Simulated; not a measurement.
# Eu2Ru2Sn8, r2SCAN: a self-consistent calculation at fixed positions

Program: an electronic-structure code (development build), plane waves with its own PAW datasets. The cell is a known structure type with other elements put in, at an estimated volume. It was generated, and needn't be a real material.

## Input

Lengths are in Å, energies in eV and positions fractional. Keys for the starting density, mixing and convergence are left out.

```yaml
crystal:
  lattice:
    - [4.57503385, 0.0, 0.0]
    - [2.28751742, -8.55405687, 0.0]
    - [0.0, 0.0, -7.32663286]
  atoms:
    - { symbol: Eu, position: [0.3748, 0.2504, 0.75] }
    - { symbol: Eu, position: [0.6252, 0.7496, 0.25] }
    - { symbol: Ru, position: [0.71906, 0.56188, 0.75] }
    - { symbol: Ru, position: [0.28094, 0.43812, 0.25] }
    - { symbol: Sn, position: [0.18587, 0.62826, 0.9552] }
    - { symbol: Sn, position: [0.81413, 0.37174, 0.4552] }
    - { symbol: Sn, position: [0.81413, 0.37174, 0.0448] }
    - { symbol: Sn, position: [0.18587, 0.62826, 0.5448] }
    - { symbol: Sn, position: [0.56541, 0.86918, 0.75] }
    - { symbol: Sn, position: [0.43459, 0.13082, 0.25] }
    - { symbol: Sn, position: [0.0, 0.0, 0.0] }
    - { symbol: Sn, position: [0.0, 0.0, 0.5] }
kpoints:
  mp_grid: { grid: [4, 2, 3], shift: [0.5, 0.5, 0.5] }
magnetization:
  spin_polarized: false
scf:
  occupations: { method: gaussian, width: 0.0221 }
  lower_state_search: standard
hamiltonian:
  pseudopotentials: { kind: paw }
  xc: r2scan
basis:
  ecutwfc: 500
```

## Result

- Free energy: -77640.2128 eV per cell, -6470.0177 eV per atom (its zero depends on the PAW datasets)
- Energy extrapolated to zero smearing: -77640.2116 eV per cell
- Valence electrons: 178
- k-points at the start of the run: 12 (the crystal's symmetry wasn't imposed)
- Spin: not polarised

Electrons near each atom are the smooth valence density's integral over a sphere (radii in Å: Eu 1.40, Ru 1.40, Sn 1.40). The spheres may overlap, only waves up to 11 Å⁻¹ are summed, and the values aren't ionic charges.

| Atom | Electrons |
|---|---|
| Eu 1 | 14.70 |
| Eu 2 | 14.70 |
| Ru 3 | 15.26 |
| Ru 4 | 15.26 |
| Sn 5 | 12.35 |
| Sn 6 | 12.35 |
| Sn 7 | 12.34 |
| Sn 8 | 12.34 |
| Sn 9 | 12.29 |
| Sn 10 | 12.29 |
| Sn 11 | 12.23 |
| Sn 12 | 12.23 |

Long-wave Fourier components of the smooth valence density, as its integral over the cell times exp(-iG·r), in electrons:

| h k l | d, Å | Re | Im |
|---|---|---|---|
| 0 1 0 | 8.554 | -20.2 | 0.00 |
| 0 1 1 | 5.564 | -9.02 | 0.00 |
| 0 1 -1 | 5.564 | 9.01 | 0.00 |
| 1 1 0 | 4.420 | -4.19 | 0.00 |
| 1 0 0 | 4.420 | -4.20 | 0.00 |
| 0 2 0 | 4.277 | 10.8 | 0.00 |
| 1 1 1 | 3.784 | 4.53 | 0.00 |
| 1 1 -1 | 3.784 | -4.53 | 0.00 |
| 1 0 1 | 3.784 | -4.54 | 0.00 |
| 1 0 -1 | 3.784 | 4.54 | 0.00 |
| 0 2 1 | 3.694 | 7.49 | 0.00 |
| 0 2 -1 | 3.694 | -7.49 | 0.00 |
| 0 0 2 | 3.663 | -13.0 | 0.00 |
| 1 2 0 | 3.569 | 5.43 | 0.00 |

This state isn't known to be the ground state.
